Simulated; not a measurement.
# La4Pd4Pb2, PBE with spin-orbit coupling: a self-consistent calculation at fixed positions

Program: an electronic-structure code (development build), plane waves with its own PAW datasets. The cell is a known structure type with other elements put in, at an estimated volume. It was generated, and needn't be a real material.

## Input

Lengths are in Å, energies in eV and positions fractional. Keys for the starting density, mixing and convergence are left out.

```yaml
crystal:
  lattice:
    - [8.044131, 0.0, 0.0]
    - [0.0, 8.044131, 0.0]
    - [0.0, 0.0, 3.828132]
  atoms:
    - { symbol: La, position: [0.1744, 0.6744, 0.5] }
    - { symbol: La, position: [0.3256, 0.1744, 0.5] }
    - { symbol: La, position: [0.8256, 0.3256, 0.5] }
    - { symbol: La, position: [0.6744, 0.8256, 0.5] }
    - { symbol: Pd, position: [0.3763, 0.8763, 0.0] }
    - { symbol: Pd, position: [0.1237, 0.3763, 0.0] }
    - { symbol: Pd, position: [0.6237, 0.1237, 0.0] }
    - { symbol: Pd, position: [0.8763, 0.6237, 0.0] }
    - { symbol: Pb, position: [0.0, 0.0, 0.0] }
    - { symbol: Pb, position: [0.5, 0.5, 0.0] }
kpoints:
  mp_grid: { grid: [3, 3, 5], shift: [0.0, 0.0, 0.5] }
magnetization:
  noncollinear: true
  spin_orbit: true
scf:
  occupations: { method: fermi_dirac }
hamiltonian:
  pseudopotentials: { kind: paw_fr }
  xc: pbe
basis:
  ecutwfc: 420
```

## Result

- Free energy: -76819.9345 eV per cell, -7681.9934 eV per atom (its zero depends on the PAW datasets)
- Energy extrapolated to zero smearing: -76819.8355 eV per cell
- Valence electrons: 144
- k-points at the start of the run: 9
- Spin: spinor wavefunctions, with every site's spin moment under 0.01 μB

Electrons near each atom are the smooth valence density's integral over a sphere (radii in Å: La 1.40, Pd 1.40, Pb 1.40). The spheres may overlap, only waves up to 11 Å⁻¹ are summed, and the values aren't ionic charges.

| Atom | Electrons |
|---|---|
| La 1 | 8.25 |
| La 2 | 8.25 |
| La 3 | 8.25 |
| La 4 | 8.25 |
| Pd 5 | 17.34 |
| Pd 6 | 17.34 |
| Pd 7 | 17.34 |
| Pd 8 | 17.34 |
| Pb 9 | 12.12 |
| Pb 10 | 12.12 |

Long-wave Fourier components of the smooth valence density, as its integral over the cell times exp(-iG·r), in electrons:

| h k l | d, Å | Re | Im |
|---|---|---|---|
| 1 1 0 | 5.688 | -15.9 | 0.00 |
| 1 -1 0 | 5.688 | -15.9 | 0.00 |
| 0 2 0 | 4.022 | 6.34 | 0.00 |
| 2 0 0 | 4.022 | 6.34 | 0.00 |
| 0 0 1 | 3.828 | 50.9 | 0.00 |
| 1 2 0 | 3.597 | 21.9 | 0.00 |
| 1 -2 0 | 3.597 | -21.9 | 0.00 |
| 2 1 0 | 3.597 | -21.9 | 0.00 |
| 2 -1 0 | 3.597 | 21.9 | 0.00 |
| 1 1 1 | 3.176 | -5.19 | 0.00 |
| 1 1 -1 | 3.176 | -5.19 | 0.00 |
| 1 -1 1 | 3.176 | -5.19 | 0.00 |
| 1 -1 -1 | 3.176 | -5.19 | 0.00 |
| 2 2 0 | 2.844 | 19.1 | 0.00 |

This state isn't known to be the ground state.
